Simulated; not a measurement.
# O6Sr2CuTe, PBE: a self-consistent calculation at fixed positions

Program: an electronic-structure code (development build), plane waves with its own PAW datasets. The cell is strained, with displaced atoms. It was generated, and needn't be a real material.

## Input

Lengths are in Å, energies in eV and positions fractional. Keys for the starting density, mixing and convergence are left out.

```yaml
crystal:
  lattice:
    - [0.127523, 5.56353, -0.044976]
    - [5.46221, 0.127523, 0.160246]
    - [2.669958, 2.880584, -4.22362]
  atoms:
    - { symbol: O, position: [0.159018, 0.260456, 0.039773] }
    - { symbol: O, position: [0.290042, 0.788862, 0.99843] }
    - { symbol: O, position: [0.791565, 0.713992, 0.018907] }
    - { symbol: O, position: [0.674512, 0.188797, 0.014928] }
    - { symbol: O, position: [0.277603, 0.245005, 0.440649] }
    - { symbol: O, position: [0.735029, 0.745317, 0.527131] }
    - { symbol: Sr, position: [0.744934, 0.276105, 0.515492] }
    - { symbol: Sr, position: [0.270989, 0.74808, 0.494677] }
    - { symbol: Cu, position: [0.02586, 0.01728, 0.987522] }
    - { symbol: Te, position: [0.534156, 0.500642, 0.975768] }
kpoints:
  mp_grid: { grid: [4, 4, 4], shift: [0.5, 0.5, 0.5] }
magnetization:
  spin_polarized: false
scf:
  occupations: { method: fermi_dirac }
  lower_state_search: "off"
hamiltonian:
  pseudopotentials: { kind: paw }
  xc: pbe
basis:
  ecutwfc: 420
```

## Result

- Free energy: -24099.0933 eV per cell, -2409.9093 eV per atom (its zero depends on the PAW datasets)
- Energy extrapolated to zero smearing: -24099.0424 eV per cell
- Valence electrons: 91
- k-points at the start of the run: 32
- Spin: not polarised

Electrons near each atom are the smooth valence density's integral over a sphere (radii in Å: O 0.95, Sr 1.40, Cu 1.40, Te 1.40). The spheres may overlap, only waves up to 11 Å⁻¹ are summed, and the values aren't ionic charges.

| Atom | Electrons |
|---|---|
| O 1 | 5.67 |
| O 2 | 5.68 |
| O 3 | 5.66 |
| O 4 | 5.82 |
| O 5 | 5.66 |
| O 6 | 5.69 |
| Sr 7 | 8.06 |
| Sr 8 | 8.02 |
| Cu 9 | 19.26 |
| Te 10 | 14.98 |

Long-wave Fourier components of the smooth valence density, as its integral over the cell times exp(-iG·r), in electrons:

| h k l | d, Å | Re | Im |
|---|---|---|---|
| 0 1 0 | 4.724 | 4.98 | -1.59 |
| 1 0 1 | 4.700 | 3.63 | -1.12 |
| 1 0 0 | 4.622 | 2.56 | 0.16 |
| 0 1 1 | 4.478 | 4.41 | -2.45 |
| 0 0 1 | 4.275 | 25.6 | 0.01 |
| 1 1 1 | 3.986 | 23.1 | -0.28 |
| 1 -1 0 | 3.803 | 23.2 | -3.89 |
| 1 1 0 | 2.960 | 21.2 | -7.69 |
| 1 -1 1 | 2.921 | 22.1 | -1.32 |
| 1 1 2 | 2.873 | 22.1 | -2.17 |
| 2 0 1 | 2.779 | 26.0 | -8.69 |
| 1 -1 -1 | 2.769 | 20.4 | -1.99 |
| 0 2 1 | 2.725 | 22.9 | -1.39 |
| 0 1 -1 | 2.589 | 9.79 | -1.28 |

This state isn't known to be the ground state.
